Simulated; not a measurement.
# Zn2Cr4S8, a composed functional: a self-consistent calculation at fixed positions

Program: an electronic-structure code (development build), plane waves with its own PAW datasets. The cell is strained, with displaced atoms. It was generated, and needn't be a real material.

## Input

Lengths are in Å, energies in eV and positions fractional. Keys for the starting density, mixing and convergence are left out.

```yaml
crystal:
  lattice:
    - [-0.117004, 4.734116, 4.794032]
    - [4.933282, -0.132426, 4.809454]
    - [4.932581, 4.748837, -0.131725]
  atoms:
    - { symbol: Zn, position: [0.115084, 0.15382, 0.103533] }
    - { symbol: Zn, position: [0.904127, 0.834084, 0.879932] }
    - { symbol: Cr, position: [0.529907, 0.428219, 0.501684] }
    - { symbol: Cr, position: [0.977125, 0.533099, 0.52705] }
    - { symbol: Cr, position: [0.475509, 0.483221, 0.034315] }
    - { symbol: Cr, position: [0.507797, 0.979759, 0.505904] }
    - { symbol: S, position: [0.285586, 0.26671, 0.22838] }
    - { symbol: S, position: [0.337156, 0.734893, 0.694608] }
    - { symbol: S, position: [0.273823, 0.222624, 0.757375] }
    - { symbol: S, position: [0.7317, 0.259899, 0.775778] }
    - { symbol: S, position: [0.727875, 0.319951, 0.215781] }
    - { symbol: S, position: [0.759813, 0.725656, 0.722758] }
    - { symbol: S, position: [0.258397, 0.729395, 0.271335] }
    - { symbol: S, position: [0.756196, 0.778592, 0.274218] }
kpoints:
  mp_grid: { grid: [3, 3, 3], shift: [0.0, 0.5, 0.0] }
magnetization:
  spin_polarized: false
scf:
  occupations: { method: gaussian, width: 0.2903 }
  lower_state_search: "off"
hamiltonian:
  pseudopotentials: { kind: paw }
  xc: { exchange: slater, correlation: lyp }
basis:
  ecutwfc: 420
```

## Result

- Free energy: -26455.8641 eV per cell, -1889.7046 eV per atom (its zero depends on the PAW datasets)
- Energy extrapolated to zero smearing: -26455.5134 eV per cell
- Valence electrons: 128
- k-points at the start of the run: 14
- Spin: not polarised

Electrons near each atom are the smooth valence density's integral over a sphere (radii in Å: Zn 1.40, Cr 1.40, S 1.32). The spheres may overlap, only waves up to 11 Å⁻¹ are summed, and the values aren't ionic charges.

| Atom | Electrons |
|---|---|
| Zn 1 | 11.97 |
| Zn 2 | 11.42 |
| Cr 3 | 13.81 |
| Cr 4 | 13.94 |
| Cr 5 | 14.19 |
| Cr 6 | 14.04 |
| S 7 | 5.64 |
| S 8 | 5.56 |
| S 9 | 5.59 |
| S 10 | 5.34 |
| S 11 | 5.73 |
| S 12 | 5.80 |
| S 13 | 5.35 |
| S 14 | 5.47 |

Long-wave Fourier components of the smooth valence density, as its integral over the cell times exp(-iG·r), in electrons:

| h k l | d, Å | Re | Im |
|---|---|---|---|
| 0 1 0 | 5.702 | -14.6 | -1.75 |
| 0 0 1 | 5.699 | -9.65 | 0.72 |
| 1 0 0 | 5.672 | -12.8 | 2.52 |
| 1 1 1 | 5.496 | 13.3 | -5.52 |
| 0 1 1 | 4.989 | -4.21 | -3.70 |
| 1 1 0 | 4.865 | -2.98 | 5.19 |
| 1 0 1 | 4.805 | 3.49 | -2.44 |
| 1 0 -1 | 3.526 | 19.8 | -8.97 |
| 1 -1 0 | 3.504 | 16.6 | -10.6 |
| 0 1 -1 | 3.473 | 16.0 | -6.48 |
| 1 2 1 | 3.442 | -18.4 | 12.9 |
| 1 1 2 | 3.419 | -17.8 | 2.83 |
| 2 1 1 | 3.367 | -18.2 | -1.94 |
| 1 -1 -1 | 3.023 | 27.7 | 9.09 |

This state isn't known to be the ground state.
